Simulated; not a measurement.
# LuMn5Ge6, r2SCAN: a self-consistent calculation at fixed positions

Program: an electronic-structure code (development build), plane waves with its own PAW datasets. The cell is a crystal's, with a point defect. It was generated, and needn't be a real material.

## Input

Lengths are in Å, energies in eV and positions fractional. Keys for the starting density, mixing and convergence are left out.

```yaml
crystal:
  lattice:
    - [5.019734, -0.039787, 0.023416]
    - [-2.544324, 4.474019, -0.007647]
    - [0.036555, 0.00732, 7.959174]
  atoms:
    - { symbol: Lu, position: [0.072121, 0.036625, 0.016984] }
    - { symbol: Mn, position: [0.508905, 0.014869, 0.254196] }
    - { symbol: Mn, position: [0.458105, 0.456151, 0.273011] }
    - { symbol: Mn, position: [0.020591, 0.508514, 0.296121] }
    - { symbol: Mn, position: [0.467859, 0.509982, 0.745287] }
    - { symbol: Mn, position: [0.571685, 0.993966, 0.761895] }
    - { symbol: Ge, position: [0.356549, 0.720305, 0.500118] }
    - { symbol: Ge, position: [0.703892, 0.340138, 0.501573] }
    - { symbol: Ge, position: [0.313767, 0.676849, 0.012427] }
    - { symbol: Ge, position: [0.687662, 0.371945, 0.986003] }
    - { symbol: Ge, position: [0.041574, 0.990235, 0.352843] }
    - { symbol: Ge, position: [0.027136, 9.2e-05, 0.687544] }
kpoints:
  mp_grid: { grid: [4, 4, 3], shift: [0.0, 0.5, 0.0] }
magnetization:
  spin_polarized: false
scf:
  occupations: { method: gaussian, width: 0.0222 }
  lower_state_search: "off"
hamiltonian:
  pseudopotentials: { kind: paw }
  xc: r2scan
basis:
  ecutwfc: 500
```

## Result

- Free energy: -60077.3075 eV per cell, -5006.4423 eV per atom (its zero depends on the PAW datasets)
- Energy extrapolated to zero smearing: -60077.3052 eV per cell
- Valence electrons: 184
- k-points at the start of the run: 24
- Spin: not polarised

Electrons near each atom are the smooth valence density's integral over a sphere (radii in Å: Lu 1.40, Mn 1.40, Ge 1.40). The spheres may overlap, only waves up to 11 Å⁻¹ are summed, and the values aren't ionic charges.

| Atom | Electrons |
|---|---|
| Lu 1 | 23.15 |
| Mn 2 | 15.08 |
| Mn 3 | 15.02 |
| Mn 4 | 15.33 |
| Mn 5 | 14.81 |
| Mn 6 | 14.91 |
| Ge 7 | 13.48 |
| Ge 8 | 13.40 |
| Ge 9 | 13.30 |
| Ge 10 | 13.17 |
| Ge 11 | 13.30 |
| Ge 12 | 13.17 |

Long-wave Fourier components of the smooth valence density, as its integral over the cell times exp(-iG·r), in electrons:

| h k l | d, Å | Re | Im |
|---|---|---|---|
| 0 0 1 | 7.959 | 4.43 | -14.0 |
| 0 1 0 | 4.454 | 9.56 | -3.03 |
| 1 -1 0 | 4.402 | 3.57 | -2.48 |
| 1 0 0 | 4.344 | -14.0 | -13.1 |
| 0 0 2 | 3.979 | -5.20 | 10.5 |
| 0 1 1 | 3.890 | 6.30 | 5.78 |
| 0 1 -1 | 3.883 | 13.0 | -14.0 |
| 1 -1 1 | 3.864 | 3.89 | 9.12 |
| 1 -1 -1 | 3.841 | 20.6 | -15.4 |
| 1 0 1 | 3.827 | -3.40 | -17.4 |
| 1 0 -1 | 3.799 | 16.4 | 4.06 |
| 0 1 2 | 2.970 | -1.42 | -6.21 |
| 0 1 -2 | 2.965 | -4.48 | 8.59 |
| 1 -1 2 | 2.963 | -4.81 | -17.2 |

This state isn't known to be the ground state.
